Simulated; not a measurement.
# Pd6In6K2, PBE: a self-consistent calculation at fixed positions

Program: an electronic-structure code (development build), plane waves with its own PAW datasets. The cell is a known structure type with other elements put in, at an estimated volume. It was generated, and needn't be a real material.

## Input

Lengths are in Å, energies in eV and positions fractional. Keys for the starting density, mixing and convergence are left out.

```yaml
crystal:
  lattice:
    - [4.470324, 0.0, 0.0]
    - [0.0, 7.344761, 0.0]
    - [0.0, 0.0, 8.890491]
  atoms:
    - { symbol: Pd, position: [0.25, 0.25, 0.07099] }
    - { symbol: Pd, position: [0.75, 0.75, 0.92901] }
    - { symbol: Pd, position: [0.25, 0.53952, 0.5809] }
    - { symbol: Pd, position: [0.25, 0.96048, 0.5809] }
    - { symbol: Pd, position: [0.75, 0.46048, 0.4191] }
    - { symbol: Pd, position: [0.75, 0.03952, 0.4191] }
    - { symbol: In, position: [0.25, 0.25, 0.386] }
    - { symbol: In, position: [0.75, 0.75, 0.614] }
    - { symbol: In, position: [0.25, 0.5466, 0.87845] }
    - { symbol: In, position: [0.25, 0.9534, 0.87845] }
    - { symbol: In, position: [0.75, 0.4534, 0.12155] }
    - { symbol: In, position: [0.75, 0.0466, 0.12155] }
    - { symbol: K, position: [0.25, 0.75, 0.2598] }
    - { symbol: K, position: [0.75, 0.25, 0.7402] }
kpoints:
  mp_grid: { grid: [4, 3, 2], shift: [0.5, 0.5, 0.0] }
magnetization:
  spin_polarized: false
scf:
  occupations: { method: methfessel_paxton, width: 0.0676 }
  lower_state_search: "off"
hamiltonian:
  pseudopotentials: { kind: paw }
  xc: pbe
basis:
  ecutwfc: 420
```

## Result

- Free energy: -78503.9055 eV per cell, -5607.4218 eV per atom (its zero depends on the PAW datasets)
- Energy extrapolated to zero smearing: -78503.9069 eV per cell
- Valence electrons: 204
- k-points at the start of the run: 8
- Spin: not polarised

Electrons near each atom are the smooth valence density's integral over a sphere (radii in Å: Pd 1.40, In 1.40, K 1.40). The spheres may overlap, only waves up to 11 Å⁻¹ are summed, and the values aren't ionic charges.

| Atom | Electrons |
|---|---|
| Pd 1 | 17.42 |
| Pd 2 | 17.42 |
| Pd 3 | 17.36 |
| Pd 4 | 17.36 |
| Pd 5 | 17.36 |
| Pd 6 | 17.36 |
| In 7 | 11.59 |
| In 8 | 11.59 |
| In 9 | 11.57 |
| In 10 | 11.57 |
| In 11 | 11.57 |
| In 12 | 11.57 |
| K 13 | 7.92 |
| K 14 | 7.92 |

Long-wave Fourier components of the smooth valence density, as its integral over the cell times exp(-iG·r), in electrons:

| h k l | d, Å | Re | Im |
|---|---|---|---|
| 0 0 1 | 8.890 | -13.3 | 0.00 |
| 0 1 1 | 5.662 | -29.5 | 0.00 |
| 0 1 -1 | 5.662 | 29.5 | 0.00 |
| 0 0 2 | 4.445 | 40.5 | 0.00 |
| 1 0 1 | 3.994 | 16.2 | 0.00 |
| 1 0 -1 | 3.994 | -16.2 | 0.00 |
| 1 1 0 | 3.819 | -9.43 | 0.00 |
| 1 -1 0 | 3.819 | 9.43 | 0.00 |
| 0 1 2 | 3.803 | -3.86 | 0.00 |
| 0 1 -2 | 3.803 | 3.86 | 0.00 |
| 0 2 0 | 3.672 | 20.2 | 0.00 |
| 1 1 1 | 3.509 | -15.4 | 0.00 |
| 1 1 -1 | 3.509 | -15.4 | 0.00 |
| 1 -1 1 | 3.509 | 15.4 | 0.00 |

This state isn't known to be the ground state.
